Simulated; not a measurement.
# O6Ti2B2, r2SCAN: a self-consistent calculation at fixed positions

Program: an electronic-structure code (development build), plane waves with its own PAW datasets. The cell is strained, with displaced atoms. It was generated, and needn't be a real material.

## Input

Lengths are in Å, energies in eV and positions fractional. Keys for the starting density, mixing and convergence are left out.

```yaml
crystal:
  lattice:
    - [2.34767, 4.017456, -0.015575]
    - [-2.261026, 3.967432, 0.013916]
    - [-0.060334, -2.662648, 4.940677]
  atoms:
    - { symbol: O, position: [0.919032, 0.244543, 0.739652] }
    - { symbol: O, position: [0.531574, 0.963324, 0.744711] }
    - { symbol: O, position: [0.249276, 0.530679, 0.738398] }
    - { symbol: O, position: [0.061469, 0.728559, 0.259588] }
    - { symbol: O, position: [0.43908, 0.048196, 0.226641] }
    - { symbol: O, position: [0.763823, 0.450162, 0.26102] }
    - { symbol: Ti, position: [0.994939, 0.996825, 0.985048] }
    - { symbol: Ti, position: [0.495626, 0.516011, 0.501344] }
    - { symbol: B, position: [0.253678, 0.244229, 0.741663] }
    - { symbol: B, position: [0.754597, 0.755949, 0.254841] }
kpoints:
  mp_grid: { grid: [5, 5, 4], shift: [0.0, 0.5, 0.0] }
magnetization:
  spin_polarized: false
scf:
  occupations: { method: gaussian, width: 0.0137 }
  lower_state_search: "off"
hamiltonian:
  pseudopotentials: { kind: paw }
  xc: r2scan
basis:
  ecutwfc: 500
```

## Result

- Free energy: -8744.5985 eV per cell, -874.4599 eV per atom (its zero depends on the PAW datasets)
- Energy extrapolated to zero smearing: -8744.5978 eV per cell
- Valence electrons: 66
- k-points at the start of the run: 51
- Spin: not polarised

Electrons near each atom are the smooth valence density's integral over a sphere (radii in Å: O 0.95, Ti 1.40, B 1.15). The spheres may overlap, only waves up to 11 Å⁻¹ are summed, and the values aren't ionic charges.

| Atom | Electrons |
|---|---|
| O 1 | 5.88 |
| O 2 | 6.06 |
| O 3 | 6.03 |
| O 4 | 5.99 |
| O 5 | 5.92 |
| O 6 | 5.94 |
| Ti 7 | 11.38 |
| Ti 8 | 11.61 |
| B 9 | 5.48 |
| B 10 | 5.22 |

Long-wave Fourier components of the smooth valence density, as its integral over the cell times exp(-iG·r), in electrons:

| h k l | d, Å | Re | Im |
|---|---|---|---|
| 0 0 1 | 4.940 | -1.04 | 0.98 |
| 1 0 0 | 3.877 | -0.09 | -0.33 |
| 1 1 -1 | 3.855 | -0.03 | -1.03 |
| 0 1 0 | 3.830 | -0.38 | 0.00 |
| 1 0 -1 | 3.556 | 9.36 | 0.56 |
| 1 1 0 | 3.514 | 9.16 | -0.06 |
| 0 1 -1 | 3.473 | 9.61 | -2.31 |
| 0 1 1 | 2.718 | 20.3 | 0.61 |
| 1 1 -2 | 2.716 | 18.4 | -2.83 |
| 1 0 1 | 2.712 | 16.6 | -0.21 |
| 0 0 2 | 2.470 | -12.7 | -0.44 |
| 1 0 -2 | 2.400 | 1.08 | -2.31 |
| 1 1 1 | 2.379 | -1.34 | 2.05 |
| 0 1 -2 | 2.359 | 1.43 | 1.46 |

This state isn't known to be the ground state.
